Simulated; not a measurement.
# Gd4Se4, PBE: a self-consistent calculation at fixed positions

Program: an electronic-structure code (development build), plane waves with its own PAW datasets. The cell is strained, with displaced atoms. It was generated, and needn't be a real material.

## Input

Lengths are in Å, energies in eV and positions fractional. Keys for the starting density, mixing and convergence are left out.

```yaml
crystal:
  lattice:
    - [-5.754515, 0.004122, 0.056273]
    - [-0.056273, -0.003428, 5.810864]
    - [2.901272, 5.76957, -2.936996]
  atoms:
    - { symbol: Gd, position: [0.974264, 0.026856, 0.970637] }
    - { symbol: Gd, position: [0.531105, 0.494801, 0.980499] }
    - { symbol: Gd, position: [0.753093, 0.275616, 0.513138] }
    - { symbol: Gd, position: [0.234704, 0.739713, 0.475015] }
    - { symbol: Se, position: [0.790265, 0.701592, 0.49013] }
    - { symbol: Se, position: [0.279479, 0.2923, 0.509472] }
    - { symbol: Se, position: [0.949314, 0.483184, 0.977028] }
    - { symbol: Se, position: [0.498915, 0.022286, 0.996059] }
kpoints:
  mp_grid: { grid: [4, 4, 3], shift: [0.0, 0.5, 0.5] }
magnetization:
  spin_polarized: true
scf:
  occupations: { method: fermi_dirac }
hamiltonian:
  pseudopotentials: { kind: paw }
  xc: pbe
basis:
  ecutwfc: 420
```

## Result

- Free energy: -59217.7921 eV per cell, -7402.2240 eV per atom (its zero depends on the PAW datasets)
- Energy extrapolated to zero smearing: -59217.6507 eV per cell
- Valence electrons: 136
- k-points at the start of the run: 24
- Spin: collinear
- Total spin moment of the cell: about 0.1 μB

Electrons near each atom are the smooth valence density's integral over a sphere (radii in Å: Gd 1.40, Se 1.40). The spheres may overlap, only waves up to 11 Å⁻¹ are summed, and the values aren't ionic charges. The spin moments are the program's own, from other spheres that don't overlap.

| Atom | Electrons | Spin moment, μB |
|---|---|---|
| Gd 1 | 15.85 | 6.77 |
| Gd 2 | 15.98 | -6.70 |
| Gd 3 | 15.93 | -6.75 |
| Gd 4 | 15.87 | 6.76 |
| Se 5 | 15.34 | 0.00 |
| Se 6 | 15.28 | 0.00 |
| Se 7 | 15.47 | 0.00 |
| Se 8 | 15.21 | 0.00 |

Long-wave Fourier components of the smooth valence density, as its integral over the cell times exp(-iG·r), in electrons:

| h k l | d, Å | Re | Im |
|---|---|---|---|
| 0 0 1 | 5.770 | -0.22 | 5.90 |
| 0 1 -1 | 5.192 | 4.97 | -5.37 |
| 0 1 0 | 5.187 | -11.4 | -6.36 |
| 1 0 0 | 5.152 | 1.97 | 9.32 |
| 1 0 -1 | 5.146 | -0.26 | 7.46 |
| 1 1 -1 | 4.129 | -1.02 | -11.6 |
| 1 -1 0 | 4.049 | -2.46 | -11.3 |
| 1 1 0 | 3.358 | 0.78 | -0.91 |
| 1 1 -2 | 3.357 | -2.00 | -5.47 |
| 1 -1 1 | 3.317 | -0.64 | 6.42 |
| 1 -1 -1 | 3.312 | 0.02 | 1.79 |
| 0 1 -2 | 3.209 | -2.34 | -3.83 |
| 0 1 1 | 3.206 | 13.3 | -5.60 |
| 1 0 1 | 3.200 | -5.15 | 8.89 |

This state isn't known to be the ground state.
